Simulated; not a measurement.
# Mn2Te2Li2, PBE with spin-orbit coupling: a self-consistent calculation at fixed positions

Program: an electronic-structure code (development build), plane waves with its own PAW datasets. The cell is a known structure type with other elements put in, at an estimated volume. It was generated, and needn't be a real material.

## Input

Lengths are in Å, energies in eV and positions fractional. Keys for the starting density, mixing and convergence are left out.

```yaml
crystal:
  lattice:
    - [4.560766, 0.0, 0.0]
    - [0.0, 4.560766, 0.0]
    - [0.0, 0.0, 6.57355]
  atoms:
    - { symbol: Mn, position: [0.0, 0.0, 0.0] }
    - { symbol: Mn, position: [0.5, 0.5, 0.0] }
    - { symbol: Te, position: [0.0, 0.5, 0.7638] }
    - { symbol: Te, position: [0.5, 0.0, 0.2362] }
    - { symbol: Li, position: [0.0, 0.0, 0.5] }
    - { symbol: Li, position: [0.5, 0.5, 0.5] }
kpoints:
  mp_grid: { grid: [4, 4, 3], shift: [0.5, 0.5, 0.0] }
magnetization:
  noncollinear: true
  spin_orbit: true
scf:
  occupations: { method: gaussian, width: 0.2484 }
hamiltonian:
  pseudopotentials: { kind: paw_fr }
  xc: pbe
basis:
  ecutwfc: 420
```

## Result

- Free energy: -22171.4918 eV per cell, -3695.2486 eV per atom (its zero depends on the PAW datasets)
- Energy extrapolated to zero smearing: -22171.3454 eV per cell
- Valence electrons: 68
- k-points at the start of the run: 6
- Spin: spinor wavefunctions, with every site's spin moment under 0.01 μB

Electrons near each atom are the smooth valence density's integral over a sphere (radii in Å: Mn 1.40, Te 1.40, Li 1.40). The spheres may overlap, only waves up to 11 Å⁻¹ are summed, and the values aren't ionic charges.

| Atom | Electrons |
|---|---|
| Mn 1 | 14.16 |
| Mn 2 | 14.16 |
| Te 3 | 14.19 |
| Te 4 | 14.19 |
| Li 5 | 2.56 |
| Li 6 | 2.56 |

Long-wave Fourier components of the smooth valence density, as its integral over the cell times exp(-iG·r), in electrons:

| h k l | d, Å | Re | Im |
|---|---|---|---|
| 0 0 1 | 6.574 | 24.9 | 0.00 |
| 0 1 1 | 3.747 | 0.00 | -22.0 |
| 0 1 -1 | 3.747 | 0.00 | 22.0 |
| 1 0 1 | 3.747 | 0.00 | 22.0 |
| 1 0 -1 | 3.747 | 0.00 | -22.0 |
| 0 0 2 | 3.287 | 5.65 | 0.00 |
| 1 1 0 | 3.225 | 5.50 | 0.00 |
| 1 -1 0 | 3.225 | 5.50 | 0.00 |
| 1 1 1 | 2.895 | 15.2 | 0.00 |
| 1 1 -1 | 2.895 | 15.2 | 0.00 |
| 1 -1 1 | 2.895 | 15.2 | 0.00 |
| 1 -1 -1 | 2.895 | 15.2 | 0.00 |
| 0 1 2 | 2.667 | 0.00 | -2.80 |
| 0 1 -2 | 2.667 | 0.00 | 2.80 |

A later search on this cell and these settings reached a state 425 meV per atom lower, so the state above isn't the ground state.
